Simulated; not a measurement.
# Sb4Se4I4, r2SCAN: a self-consistent calculation at fixed positions

Program: an electronic-structure code (development build), plane waves with its own PAW datasets. The cell is strained, with displaced atoms. It was generated, and needn't be a real material.

## Input

Lengths are in Å, energies in eV and positions fractional. Keys for the starting density, mixing and convergence are left out.

```yaml
crystal:
  lattice:
    - [8.772833, -0.182273, -0.08552]
    - [-0.086484, 4.171625, -0.052545]
    - [-0.102373, -0.132565, 10.584232]
  atoms:
    - { symbol: Sb, position: [0.122329, 0.226281, 0.13178] }
    - { symbol: Sb, position: [0.38244, 0.761209, 0.634632] }
    - { symbol: Sb, position: [0.609765, 0.293718, 0.364256] }
    - { symbol: Sb, position: [0.87022, 0.712755, 0.873213] }
    - { symbol: Se, position: [0.831705, 0.242978, 0.051898] }
    - { symbol: Se, position: [0.660582, 0.728788, 0.554493] }
    - { symbol: Se, position: [0.327333, 0.265925, 0.452625] }
    - { symbol: Se, position: [0.155551, 0.728845, 0.958335] }
    - { symbol: I, position: [0.527344, 0.288111, 0.841193] }
    - { symbol: I, position: [0.983319, 0.756256, 0.326876] }
    - { symbol: I, position: [0.024432, 0.249575, 0.677252] }
    - { symbol: I, position: [0.487382, 0.753409, 0.169159] }
kpoints:
  mp_grid: { grid: [2, 4, 2], shift: [0.5, 0.5, 0.5] }
magnetization:
  spin_polarized: false
scf:
  occupations: { method: fermi_dirac, width: 0.1304 }
  lower_state_search: "off"
hamiltonian:
  pseudopotentials: { kind: paw }
  xc: r2scan
basis:
  ecutwfc: 500
```

## Result

- Free energy: -78024.9691 eV per cell, -6502.0808 eV per atom (its zero depends on the PAW datasets)
- Energy extrapolated to zero smearing: -78024.9678 eV per cell
- Valence electrons: 192
- k-points at the start of the run: 8
- Spin: not polarised

Electrons near each atom are the smooth valence density's integral over a sphere (radii in Å: Sb 1.40, Se 1.40, I 1.40). The spheres may overlap, only waves up to 11 Å⁻¹ are summed, and the values aren't ionic charges.

| Atom | Electrons |
|---|---|
| Sb 1 | 12.85 |
| Sb 2 | 12.82 |
| Sb 3 | 12.84 |
| Sb 4 | 12.84 |
| Se 5 | 14.95 |
| Se 6 | 14.98 |
| Se 7 | 14.93 |
| Se 8 | 14.99 |
| I 9 | 15.06 |
| I 10 | 15.06 |
| I 11 | 15.06 |
| I 12 | 15.06 |

Long-wave Fourier components of the smooth valence density, as the integral over the cell of the density times exp(-iG·r), in electrons:

| h k l | d, Å | Re | Im |
|---|---|---|---|
| 0 0 1 | 10.580 | 2.97 | -0.99 |
| 1 0 0 | 8.766 | -0.63 | 0.70 |
| 1 0 -1 | 6.818 | 26.4 | 3.25 |
| 1 0 1 | 6.684 | 24.1 | 2.77 |
| 0 0 2 | 5.290 | 11.0 | -1.16 |
| 1 0 -2 | 4.570 | 9.47 | -0.65 |
| 1 0 2 | 4.489 | -11.0 | -1.00 |
| 2 0 0 | 4.383 | 28.4 | -5.39 |
| 0 1 0 | 4.168 | -9.42 | 0.40 |
| 2 0 -1 | 4.079 | 7.51 | 0.32 |
| 2 0 1 | 4.021 | -6.62 | -2.47 |
| 0 1 -1 | 3.912 | 3.65 | 3.47 |
| 0 1 1 | 3.844 | -2.25 | -4.59 |
| 1 -1 0 | 3.827 | 6.59 | -3.18 |

This state isn't known to be the ground state.
